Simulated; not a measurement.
# Bi2Co2S6, LDA with on-site exact exchange: a self-consistent calculation at fixed positions

Program: an electronic-structure code (development build), plane waves with its own PAW datasets. The cell is a known structure type with other elements put in, at an estimated volume. It was generated, and needn't be a real material.

## Input

Lengths are in Å, energies in eV and positions fractional. Keys for the starting density, mixing and convergence are left out.

```yaml
crystal:
  lattice:
    - [6.29242741, 0.0, 0.0]
    - [3.1462132, -5.45046786, 0.0]
    - [2.12348744, 0.0, -6.85990198]
  symmetry: { detect: false, time_reversal: true }
  atoms:
    - { symbol: Bi, position: [0.0571, 0.0, 0.8292] }
    - { symbol: Bi, position: [0.9429, 0.0, 0.1708] }
    - { symbol: Co, position: [0.3328, 0.3344, 0.0], spin: 3.0 }
    - { symbol: Co, position: [0.6672, 0.6656, 0.0], spin: 3.0 }
    - { symbol: S, position: [0.7508, 0.0, 0.7526] }
    - { symbol: S, position: [0.2492, 0.0, 0.2474] }
    - { symbol: S, position: [0.414, 0.6682, 0.7521] }
    - { symbol: S, position: [0.9178, 0.6682, 0.2479] }
    - { symbol: S, position: [0.586, 0.3318, 0.2479] }
    - { symbol: S, position: [0.0822, 0.3318, 0.7521] }
kpoints:
  mp_grid: { grid: [4, 4, 3], shift: [0.0, 0.5, 0.5] }
magnetization:
  spin_polarized: true
scf:
  occupations: { method: cold, width: 0.0967 }
  lower_state_search: standard
hamiltonian:
  pseudopotentials: { kind: paw }
  xc: lda
  hubbard:
    projectors: all-electron-ortho-atomic
    sites: [{ species: Co, l: d, exx: { coeff: 0.16 } }]
basis:
  ecutwfc: 420
```

## Result

- Free energy: -39494.3355 eV per cell, -3949.4336 eV per atom (its zero depends on the PAW datasets)
- Energy extrapolated to zero smearing: -39494.3355 eV per cell
- Valence electrons: 100
- k-points at the start of the run: 24
- Spin: collinear
- Total spin moment of the cell: about 0.0 μB

Electrons near each atom are the smooth valence density's integral over a sphere (radii in Å: Bi 1.40, Co 1.39, S 1.32). The spheres may overlap, only waves up to 11 Å⁻¹ are summed, and the values aren't ionic charges. The spin moments are the program's own, from other spheres that don't overlap.

| Atom | Electrons | Spin moment, μB |
|---|---|---|
| Bi 1 | 13.96 | 0.00 |
| Bi 2 | 13.96 | 0.00 |
| Co 3 | 15.80 | 2.63 |
| Co 4 | 15.80 | -2.63 |
| S 5 | 5.49 | 0.00 |
| S 6 | 5.49 | 0.00 |
| S 7 | 5.49 | 0.00 |
| S 8 | 5.49 | 0.00 |
| S 9 | 5.49 | 0.00 |
| S 10 | 5.49 | 0.00 |

Long-wave Fourier components of the smooth valence density, as its integral over the cell times exp(-iG·r), in electrons:

| h k l | d, Å | Re | Im |
|---|---|---|---|
| 0 0 1 | 6.860 | 44.2 | 0.00 |
| 0 1 0 | 5.450 | 8.49 | 0.00 |
| 1 0 0 | 5.264 | 7.07 | 0.00 |
| 1 1 0 | 5.264 | 7.07 | 0.00 |
| 1 0 1 | 4.822 | 2.42 | 0.00 |
| 1 1 1 | 4.822 | 2.42 | 0.00 |
| 0 1 1 | 4.267 | -4.27 | 0.00 |
| 0 1 -1 | 4.267 | -4.27 | 0.00 |
| 1 0 -1 | 3.735 | -10.8 | 0.00 |
| 1 1 -1 | 3.735 | -10.8 | 0.00 |
| 0 0 2 | 3.430 | -2.18 | 0.00 |
| 1 0 2 | 3.290 | -16.6 | 0.00 |
| 1 1 2 | 3.290 | -16.6 | 0.00 |
| 2 1 1 | 3.112 | 40.5 | 0.00 |

This state isn't known to be the ground state.
